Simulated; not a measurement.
# K2NdF6Mo, PBE: a self-consistent calculation at fixed positions

Program: an electronic-structure code (development build), plane waves with its own PAW datasets. The cell is a known structure type with other elements put in, at an estimated volume. It was generated, and needn't be a real material.

## Input

Lengths are in Å, energies in eV and positions fractional. Keys for the starting density, mixing and convergence are left out.

```yaml
crystal:
  lattice:
    - [0.0, 4.33859453, 4.33859453]
    - [4.33859453, 0.0, 4.33859453]
    - [4.33859453, 4.33859453, 0.0]
  atoms:
    - { symbol: K, position: [0.25, 0.25, 0.25] }
    - { symbol: K, position: [0.75, 0.75, 0.75] }
    - { symbol: Nd, position: [0.5, 0.5, 0.5] }
    - { symbol: F, position: [0.76, 0.24, 0.24] }
    - { symbol: F, position: [0.24, 0.76, 0.24] }
    - { symbol: F, position: [0.24, 0.76, 0.76] }
    - { symbol: F, position: [0.76, 0.24, 0.76] }
    - { symbol: F, position: [0.24, 0.24, 0.76] }
    - { symbol: F, position: [0.76, 0.76, 0.24] }
    - { symbol: Mo, position: [0.0, 0.0, 0.0] }
kpoints:
  mp_grid: { grid: [4, 4, 4], shift: [0.0, 0.0, 0.0] }
magnetization:
  spin_polarized: true
scf:
  occupations: { method: fermi_dirac }
hamiltonian:
  pseudopotentials: { kind: paw }
  xc: pbe
basis:
  ecutwfc: 420
```

## Result

- Free energy: -20220.4039 eV per cell, -2022.0404 eV per atom (its zero depends on the PAW datasets)
- Energy extrapolated to zero smearing: -20220.2843 eV per cell
- Valence electrons: 88
- k-points at the start of the run: 36 (the crystal's symmetry wasn't imposed)
- Spin: collinear
- Total spin moment of the cell: about -1.6 μB

Electrons near each atom are the smooth valence density's integral over a sphere (radii in Å: K 1.40, Nd 1.40, F 0.96, Mo 1.40). The spheres may overlap, only waves up to 11 Å⁻¹ are summed, and the values aren't ionic charges. The spin moments are the program's own, from other spheres that don't overlap.

| Atom | Electrons | Spin moment, μB |
|---|---|---|
| K 1 | 7.82 | 0.00 |
| K 2 | 7.82 | 0.00 |
| Nd 3 | 11.88 | -3.29 |
| F 4 | 6.75 | 0.03 |
| F 5 | 6.75 | 0.03 |
| F 6 | 6.75 | 0.03 |
| F 7 | 6.75 | 0.03 |
| F 8 | 6.75 | 0.03 |
| F 9 | 6.75 | 0.03 |
| Mo 10 | 12.92 | 1.09 |

Long-wave Fourier components of the smooth valence density, as its integral over the cell times exp(-iG·r), in electrons:

| h k l | d, Å | Re | Im |
|---|---|---|---|
| 0 0 1 | 5.010 | 3.17 | 0.00 |
| 0 1 0 | 5.010 | 3.18 | 0.00 |
| 1 0 0 | 5.010 | 3.17 | 0.00 |
| 1 1 1 | 5.010 | 3.17 | 0.00 |
| 0 1 1 | 4.339 | 19.4 | 0.00 |
| 1 0 1 | 4.339 | 19.4 | 0.00 |
| 1 1 0 | 4.339 | 19.4 | 0.00 |
| 0 1 -1 | 3.068 | 14.2 | 0.00 |
| 1 0 -1 | 3.068 | 14.2 | 0.00 |
| 1 1 2 | 3.068 | 14.2 | 0.00 |
| 1 2 1 | 3.068 | 14.2 | 0.00 |
| 1 -1 0 | 3.068 | 14.2 | 0.00 |
| 2 1 1 | 3.068 | 14.2 | 0.00 |
| 0 2 1 | 2.616 | 0.42 | 0.00 |

This state isn't known to be the ground state. An open f shell has many self-consistent states, and a run often ends in a higher one.
